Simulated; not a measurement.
# Br6Pb2Cs2, LDA: a self-consistent calculation at fixed positions

Program: an electronic-structure code (development build), plane waves with its own PAW datasets. The cell is a slab in vacuum. It was generated, and needn't be a real material.

## Input

Lengths are in Å, energies in eV and positions fractional. Keys for the starting density, mixing and convergence are left out.

```yaml
crystal:
  lattice:
    - [8.200306, 0.0, 0.0]
    - [-0.108718, 5.912652, 0.0]
    - [0.0, 0.0, 23.54697907]
  atoms:
    - { symbol: Br, position: [0.354122, 0.480669, 0.36098049] }
    - { symbol: Br, position: [0.850632, 0.515758, 0.54785841] }
    - { symbol: Br, position: [0.862944, 0.482307, 0.3629224] }
    - { symbol: Br, position: [0.406404, 0.527498, 0.54556391] }
    - { symbol: Br, position: [0.130392, 0.971572, 0.45445768] }
    - { symbol: Br, position: [0.642957, 0.004646, 0.63901951] }
    - { symbol: Pb, position: [0.118756, 0.504995, 0.4480428] }
    - { symbol: Pb, position: [0.637576, 0.486667, 0.63508352] }
    - { symbol: Cs, position: [0.601954, 0.974054, 0.45293671] }
    - { symbol: Cs, position: [0.16572, 0.965179, 0.6354469] }
kpoints:
  mp_grid: { grid: [3, 3, 1], shift: [0.0, 0.5, 0.0] }
magnetization:
  spin_polarized: false
scf:
  occupations: { method: fermi_dirac, width: 0.0444 }
  lower_state_search: "off"
hamiltonian:
  pseudopotentials: { kind: paw }
  xc: lda
efield:
  axis: 3
  dipole_correction: true
  amplitude: -0.082
basis:
  ecutwfc: 420
```

## Result

- Free energy: -50386.5058 eV per cell, -5038.6506 eV per atom (its zero depends on the PAW datasets)
- Energy extrapolated to zero smearing: -50386.5017 eV per cell
- Valence electrons: 88
- k-points at the start of the run: 5
- Spin: not polarised

Electrons near each atom are the smooth valence density's integral over a sphere (radii in Å: Br 1.40, Pb 1.40, Cs 1.40). The spheres may overlap, only waves up to 11 Å⁻¹ are summed, and the values aren't ionic charges.

| Atom | Electrons |
|---|---|
| Br 1 | 5.96 |
| Br 2 | 6.02 |
| Br 3 | 5.95 |
| Br 4 | 6.00 |
| Br 5 | 6.04 |
| Br 6 | 6.05 |
| Pb 7 | 11.88 |
| Pb 8 | 11.93 |
| Cs 9 | 6.65 |
| Cs 10 | 6.65 |

Long-wave Fourier components of the smooth valence density, as its integral over the cell times exp(-iG·r), in electrons:

| h k l | d, Å | Re | Im |
|---|---|---|---|
| 0 0 1 | 23.547 | -69.7 | 6.55 |
| 0 0 2 | 11.774 | 28.0 | -5.75 |
| 1 0 0 | 8.199 | -2.10 | 0.88 |
| 0 0 3 | 7.849 | 8.94 | -3.28 |
| 1 0 1 | 7.743 | -10.1 | -7.82 |
| 1 0 -1 | 7.743 | 9.20 | 10.9 |
| 1 0 2 | 6.728 | 19.8 | 6.72 |
| 1 0 -2 | 6.728 | -8.03 | -20.1 |
| 0 1 0 | 5.913 | -21.4 | 2.91 |
| 0 0 4 | 5.887 | -21.2 | 14.6 |
| 0 1 1 | 5.735 | 16.1 | 2.93 |
| 0 1 -1 | 5.735 | 18.0 | -9.04 |
| 1 0 3 | 5.670 | -20.8 | -0.89 |
| 1 0 -3 | 5.670 | 2.16 | 21.0 |

This state isn't known to be the ground state.
